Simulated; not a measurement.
# Zr10Ga6, r2SCAN: a self-consistent calculation at fixed positions

Program: an electronic-structure code (development build), plane waves with its own PAW datasets. The cell is a known structure type with other elements put in, at an estimated volume. It was generated, and needn't be a real material.

## Input

Lengths are in Å, energies in eV and positions fractional. Keys for the starting density, mixing and convergence are left out.

```yaml
crystal:
  lattice:
    - [3.830779, 6.635099, 0.0]
    - [-3.830779, 6.635099, 0.0]
    - [0.0, 0.0, 5.462781]
  atoms:
    - { symbol: Zr, position: [0.3333, 0.3334, 0.0] }
    - { symbol: Zr, position: [0.6666, 0.6667, 0.5] }
    - { symbol: Zr, position: [0.6667, 0.6666, 0.0] }
    - { symbol: Zr, position: [0.3334, 0.3333, 0.5] }
    - { symbol: Ga, position: [0.61, 0.39, 0.25] }
    - { symbol: Ga, position: [0.61, 0.0, 0.75] }
    - { symbol: Ga, position: [0.0, 0.61, 0.25] }
    - { symbol: Ga, position: [0.39, 0.61, 0.75] }
    - { symbol: Ga, position: [0.39, 0.0, 0.25] }
    - { symbol: Ga, position: [0.0, 0.39, 0.75] }
    - { symbol: Zr, position: [0.25, 0.75, 0.25] }
    - { symbol: Zr, position: [0.25, 0.0, 0.75] }
    - { symbol: Zr, position: [0.0, 0.25, 0.25] }
    - { symbol: Zr, position: [0.75, 0.25, 0.75] }
    - { symbol: Zr, position: [0.75, 0.0, 0.25] }
    - { symbol: Zr, position: [0.0, 0.75, 0.75] }
kpoints:
  mp_grid: { grid: [3, 3, 4], shift: [0.0, 0.0, 0.0] }
magnetization:
  spin_polarized: false
scf:
  occupations: { method: fermi_dirac, width: 0.0348 }
  lower_state_search: "off"
hamiltonian:
  pseudopotentials: { kind: paw }
  xc: r2scan
basis:
  ecutwfc: 500
```

## Result

- Free energy: -64697.5982 eV per cell, -4043.5999 eV per atom (its zero depends on the PAW datasets)
- Energy extrapolated to zero smearing: -64697.5651 eV per cell
- Valence electrons: 198
- k-points at the start of the run: 14
- Spin: not polarised

Electrons near each atom are the smooth valence density's integral over a sphere (radii in Å: Zr 1.40, Ga 1.40). The spheres may overlap, only waves up to 11 Å⁻¹ are summed, and the values aren't ionic charges.

| Atom | Electrons |
|---|---|
| Zr 1 | 10.43 |
| Zr 2 | 10.43 |
| Zr 3 | 10.43 |
| Zr 4 | 10.43 |
| Ga 5 | 12.74 |
| Ga 6 | 12.74 |
| Ga 7 | 12.74 |
| Ga 8 | 12.74 |
| Ga 9 | 12.74 |
| Ga 10 | 12.74 |
| Zr 11 | 10.14 |
| Zr 12 | 10.14 |
| Zr 13 | 10.14 |
| Zr 14 | 10.14 |
| Zr 15 | 10.14 |
| Zr 16 | 10.14 |

Long-wave Fourier components of the smooth valence density, as its integral over the cell times exp(-iG·r), in electrons:

| h k l | d, Å | Re | Im |
|---|---|---|---|
| 0 1 0 | 6.635 | -13.0 | 0.00 |
| 1 0 0 | 6.635 | -13.0 | 0.00 |
| 1 1 0 | 6.635 | -13.0 | 0.00 |
| 1 -1 0 | 3.831 | -12.6 | 0.00 |
| 1 2 0 | 3.831 | -12.6 | 0.00 |
| 2 1 0 | 3.831 | -12.6 | 0.00 |
| 0 2 0 | 3.318 | -0.21 | 0.00 |
| 2 0 0 | 3.318 | -0.21 | 0.00 |
| 2 2 0 | 3.317 | -0.22 | 0.00 |
| 1 -1 1 | 3.136 | -17.5 | 0.00 |
| 1 -1 -1 | 3.136 | 17.5 | 0.00 |
| 1 2 1 | 3.136 | -17.5 | 0.00 |
| 1 2 -1 | 3.136 | 17.5 | 0.00 |
| 2 1 1 | 3.136 | 17.5 | 0.00 |

This state isn't known to be the ground state.
